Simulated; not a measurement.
# Hg4Pd4Eu4, PBE: a self-consistent calculation at fixed positions

Program: an electronic-structure code (development build), plane waves with its own PAW datasets. The cell is a known structure type with other elements put in, then strained and with its atoms displaced. It was generated, and needn't be a real material.

## Input

Lengths are in Å, energies in eV and positions fractional. Keys for the starting density, mixing and convergence are left out.

```yaml
crystal:
  lattice:
    - [7.880894, 0.0596, 0.059181]
    - [0.035142, 4.394696, -0.041491]
    - [0.068527, -0.081482, 8.796696]
  atoms:
    - { symbol: Hg, position: [0.115397, 0.259969, 0.063846] }
    - { symbol: Hg, position: [0.375477, 0.7366, 0.567702] }
    - { symbol: Hg, position: [0.627961, 0.256343, 0.452879] }
    - { symbol: Hg, position: [0.854131, 0.736198, 0.953489] }
    - { symbol: Pd, position: [0.280617, 0.268969, 0.381313] }
    - { symbol: Pd, position: [0.246953, 0.749043, 0.878571] }
    - { symbol: Pd, position: [0.763538, 0.232871, 0.127572] }
    - { symbol: Pd, position: [0.745792, 0.740794, 0.610916] }
    - { symbol: Eu, position: [0.031723, 0.249031, 0.671106] }
    - { symbol: Eu, position: [0.47524, 0.713894, 0.183637] }
    - { symbol: Eu, position: [0.528689, 0.27781, 0.825114] }
    - { symbol: Eu, position: [0.97173, 0.762391, 0.315346] }
kpoints:
  mp_grid: { grid: [3, 4, 2], shift: [0.0, 0.0, 0.5] }
magnetization:
  spin_polarized: false
scf:
  occupations: { method: fermi_dirac }
  lower_state_search: "off"
hamiltonian:
  pseudopotentials: { kind: paw }
  xc: pbe
basis:
  ecutwfc: 420
```

## Result

- Free energy: -118191.2329 eV per cell, -9849.2694 eV per atom (its zero depends on the PAW datasets)
- Energy extrapolated to zero smearing: -118189.4039 eV per cell
- Valence electrons: 220
- k-points at the start of the run: 12
- Spin: not polarised

Electrons near each atom are the smooth valence density's integral over a sphere (radii in Å: Hg 1.40, Pd 1.40, Eu 1.40). The spheres may overlap, only waves up to 11 Å⁻¹ are summed, and the values aren't ionic charges.

| Atom | Electrons |
|---|---|
| Hg 1 | 18.59 |
| Hg 2 | 18.62 |
| Hg 3 | 18.64 |
| Hg 4 | 18.60 |
| Pd 5 | 17.22 |
| Pd 6 | 17.17 |
| Pd 7 | 17.25 |
| Pd 8 | 17.22 |
| Eu 9 | 14.64 |
| Eu 10 | 14.66 |
| Eu 11 | 14.66 |
| Eu 12 | 14.67 |

Long-wave Fourier components of the smooth valence density, as its integral over the cell times exp(-iG·r), in electrons:

| h k l | d, Å | Re | Im |
|---|---|---|---|
| 0 0 1 | 8.795 | -1.45 | -1.70 |
| 1 0 0 | 7.879 | -2.88 | 2.99 |
| 1 0 1 | 5.914 | 27.1 | -1.60 |
| 1 0 -1 | 5.824 | 22.4 | 3.96 |
| 0 0 2 | 4.397 | 20.5 | -5.99 |
| 0 1 0 | 4.394 | -9.40 | -0.06 |
| 0 1 -1 | 3.961 | 16.8 | 2.54 |
| 2 0 0 | 3.940 | -13.0 | 4.93 |
| 0 1 1 | 3.901 | -16.7 | 0.41 |
| 1 0 2 | 3.865 | 20.5 | -0.85 |
| 1 1 0 | 3.863 | 5.03 | 1.77 |
| 1 0 -2 | 3.815 | -20.6 | 11.0 |
| 1 -1 0 | 3.812 | 6.49 | 3.45 |
| 2 0 1 | 3.616 | -1.02 | -3.48 |

This state isn't known to be the ground state.
